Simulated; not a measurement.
# FeSn2S4, a composed functional: a self-consistent calculation at fixed positions

Program: an electronic-structure code (development build), plane waves with its own PAW datasets. The cell is a known structure type with other elements put in, at an estimated volume. It was generated, and needn't be a real material.

## Input

Lengths are in Å, energies in eV and positions fractional. Keys for the starting density, mixing and convergence are left out.

```yaml
crystal:
  lattice:
    - [3.759402, 0.0, 0.0]
    - [-1.879701, 3.255741, 0.0]
    - [0.0, 0.0, 12.403764]
  atoms:
    - { symbol: Fe, position: [0.0, 0.0, 0.5] }
    - { symbol: Sn, position: [0.3333, 0.6667, 0.2092] }
    - { symbol: Sn, position: [0.6667, 0.3333, 0.7908] }
    - { symbol: S, position: [0.3333, 0.6667, 0.8694] }
    - { symbol: S, position: [0.6667, 0.3333, 0.1306] }
    - { symbol: S, position: [0.3333, 0.6667, 0.3927] }
    - { symbol: S, position: [0.6667, 0.3333, 0.6073] }
kpoints:
  mp_grid: { grid: [3, 3, 1], shift: [0, 0, 0] }
magnetization:
  spin_polarized: false
scf:
  occupations: { method: fermi_dirac }
hamiltonian:
  pseudopotentials: { kind: paw }
  xc:
    exchange: hjs_pbesol
    correlation: pbesol
    exx: { coeff: 0.151, omega: 0.219 }
basis:
  ecutwfc: 420
```

## Result

The hybrid ran on the mesh above. Its free energy and density were then corrected to a 6×6×2 mesh, by adding the change that a PBEsol run showed between the two meshes.

- Free energy: -19933.4100 eV per cell, -2847.6300 eV per atom (its zero depends on the PAW datasets)
- Valence electrons: 68
- k-points at the start of the run: 4
- Spin: not polarised

Electrons near each atom are the smooth valence density's integral over a sphere (radii in Å: Fe 1.40, Sn 1.40, S 1.32). The spheres may overlap, only waves up to 11 Å⁻¹ are summed, and the values aren't ionic charges.

| Atom | Electrons |
|---|---|
| Fe 1 | 15.30 |
| Sn 2 | 12.62 |
| Sn 3 | 12.62 |
| S 4 | 5.51 |
| S 5 | 5.51 |
| S 6 | 5.40 |
| S 7 | 5.40 |

Long-wave Fourier components of the smooth valence density, as its integral over the cell times exp(-iG·r), in electrons:

| h k l | d, Å | Re | Im |
|---|---|---|---|
| 0 0 1 | 12.404 | -9.99 | 0.00 |
| 0 0 2 | 6.202 | -4.62 | 0.00 |
| 0 0 3 | 4.135 | -29.8 | 0.00 |
| 1 0 0 | 3.256 | -2.68 | 0.00 |
| 0 1 0 | 3.256 | -2.68 | 0.00 |
| 1 -1 0 | 3.256 | -2.70 | 0.00 |
| 0 1 -1 | 3.149 | -27.1 | 0.00 |
| 1 0 1 | 3.149 | -27.1 | 0.00 |
| 1 -1 -1 | 3.149 | -27.1 | 0.00 |
| 0 0 4 | 3.101 | 9.57 | 0.00 |
| 0 1 2 | 2.883 | 16.1 | 0.00 |
| 0 1 -2 | 2.883 | 19.3 | 0.00 |
| 1 0 2 | 2.883 | 19.3 | 0.00 |
| 1 0 -2 | 2.883 | 16.1 | 0.00 |

This state isn't known to be the ground state.
